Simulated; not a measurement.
# HoClO4Bi2, LDA +U: a self-consistent calculation at fixed positions

Program: an electronic-structure code (development build), plane waves with its own PAW datasets. The cell is a slab in vacuum. It was generated, and needn't be a real material.

## Input

Lengths are in Å, energies in eV and positions fractional. Keys for the starting density, mixing and convergence are left out.

```yaml
crystal:
  lattice:
    - [3.857922, 0.0, 0.0]
    - [-0.192062, 3.832295, 0.0]
    - [0.0, 0.0, 16.02532]
  atoms:
    - { symbol: Ho, position: [0.988437, 0.023216, 0.044069] }
    - { symbol: Cl, position: [0.979255, 0.989878, 0.325973] }
    - { symbol: O, position: [0.497908, 0.978532, 0.513678] }
    - { symbol: O, position: [0.005506, 0.492746, 0.517323] }
    - { symbol: O, position: [0.473803, 0.977994, 0.131995] }
    - { symbol: O, position: [0.991573, 0.517728, 0.125061] }
    - { symbol: Bi, position: [0.516683, 0.468128, 0.445439] }
    - { symbol: Bi, position: [0.473581, 0.508738, 0.20029] }
kpoints:
  mp_grid: { grid: [5, 5, 1], shift: [0.5, 0.5, 0.0] }
magnetization:
  spin_polarized: false
scf:
  occupations: { method: fermi_dirac }
hamiltonian:
  pseudopotentials: { kind: paw }
  xc: lda
  hubbard:
    projectors: all-electron-ortho-atomic
    sites: [{ species: Ho, l: f, u_eff: 2.8 }]
basis:
  ecutwfc: 420
```

## Result

- Free energy: -38530.6869 eV per cell, -4816.3359 eV per atom (its zero depends on the PAW datasets)
- Energy extrapolated to zero smearing: -38530.5595 eV per cell
- Valence electrons: 82
- k-points at the start of the run: 13
- Spin: not polarised

Electrons near each atom are the smooth valence density's integral over a sphere (radii in Å: Ho 1.40, Cl 1.28, O 0.95, Bi 1.40). The spheres may overlap, only waves up to 11 Å⁻¹ are summed, and the values aren't ionic charges.

| Atom | Electrons |
|---|---|
| Ho 1 | 19.03 |
| Cl 2 | 6.13 |
| O 3 | 5.42 |
| O 4 | 5.39 |
| O 5 | 5.68 |
| O 6 | 5.66 |
| Bi 7 | 12.78 |
| Bi 8 | 12.75 |

Eigenvalues of the Hubbard occupation matrices (for one spin):

- Ho 1 4f: 0.02 0.38 0.99 0.99 1.00 1.00 1.00

Long-wave Fourier components of the smooth valence density, as the integral over the cell of the density times exp(-iG·r), in electrons:

| h k l | d, Å | Re | Im |
|---|---|---|---|
| 0 0 1 | 16.025 | 3.59 | -37.8 |
| 0 0 2 | 8.013 | 23.0 | -18.4 |
| 0 0 3 | 5.342 | -16.7 | -19.6 |
| 0 0 4 | 4.006 | 9.60 | -2.71 |
| 1 0 0 | 3.853 | 1.11 | 0.36 |
| 0 1 0 | 3.832 | 0.96 | -1.67 |
| 1 0 1 | 3.746 | 18.3 | 3.40 |
| 1 0 -1 | 3.746 | 19.7 | -4.86 |
| 0 1 1 | 3.727 | 18.6 | 3.77 |
| 0 1 -1 | 3.727 | 18.0 | -3.65 |
| 1 0 2 | 3.473 | 9.04 | -3.02 |
| 1 0 -2 | 3.473 | 12.8 | 7.74 |
| 0 1 2 | 3.457 | 11.5 | -7.95 |
| 0 1 -2 | 3.457 | 8.89 | 1.23 |

This state isn't known to be the ground state. Spin polarisation was switched off, and a magnetic state may lie much lower.
